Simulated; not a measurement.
# Ga2H2Sr, CAM-B3LYP: a self-consistent calculation at fixed positions

Program: an electronic-structure code (development build), plane waves with its own PAW datasets. The cell is strained, with displaced atoms. It was generated, and needn't be a real material.

## Input

Lengths are in Å, energies in eV and positions fractional. Keys for the starting density, mixing and convergence are left out.

```yaml
crystal:
  lattice:
    - [2.160067, 3.809327, 0.05007]
    - [-2.264535, 3.869642, 0.034859]
    - [0.016269, 0.052447, 4.723399]
  atoms:
    - { symbol: Ga, position: [0.345227, 0.319229, 0.507213] }
    - { symbol: Ga, position: [0.661687, 0.693475, 0.516373] }
    - { symbol: H, position: [0.35654, 0.308474, 0.119686] }
    - { symbol: H, position: [0.647357, 0.715699, 0.932838] }
    - { symbol: Sr, position: [0.011836, 0.990214, 0.011888] }
kpoints:
  mp_grid: { grid: [3, 3, 3], shift: [0, 0, 0] }
magnetization:
  spin_polarized: false
scf:
  occupations: { method: fermi_dirac }
hamiltonian:
  pseudopotentials: { kind: paw }
  xc: cam_b3lyp
basis:
  ecutwfc: 420
```

## Result

The hybrid ran on the mesh above. Its free energy and density were then corrected to a 5×5×4 mesh, by adding the change that a BLYP run showed between the two meshes.

- Free energy: -11180.6658 eV per cell, -2236.1332 eV per atom (its zero depends on the PAW datasets)
- Valence electrons: 38
- k-points at the start of the run: 14
- Spin: not polarised

Electrons near each atom are the smooth valence density's integral over a sphere (radii in Å: Ga 1.40, H 0.66, Sr 1.40). The spheres may overlap, only waves up to 11 Å⁻¹ are summed, and the values aren't ionic charges.

| Atom | Electrons |
|---|---|
| Ga 1 | 12.20 |
| Ga 2 | 12.14 |
| H 3 | 0.67 |
| H 4 | 0.66 |
| Sr 5 | 7.95 |

Long-wave Fourier components of the smooth valence density, as its integral over the cell times exp(-iG·r), in electrons:

| h k l | d, Å | Re | Im |
|---|---|---|---|
| 0 0 1 | 4.722 | -13.7 | 0.89 |
| 0 1 0 | 3.879 | -2.56 | 0.73 |
| 1 1 0 | 3.838 | -6.65 | 0.73 |
| 1 0 0 | 3.788 | -6.36 | -0.18 |
| 1 1 1 | 3.011 | 15.2 | -1.86 |
| 0 1 1 | 3.004 | 9.95 | -0.51 |
| 0 1 -1 | 2.990 | 12.5 | 0.94 |
| 1 0 1 | 2.980 | 12.5 | -1.32 |
| 1 1 -1 | 2.946 | 12.8 | 0.28 |
| 1 0 -1 | 2.930 | 14.6 | 0.54 |
| 0 0 2 | 2.361 | 19.5 | -3.01 |
| 1 2 0 | 2.241 | 18.6 | -1.52 |
| 1 -1 0 | 2.212 | 18.4 | -0.06 |
| 2 1 0 | 2.189 | 18.5 | -1.58 |

This state isn't known to be the ground state.
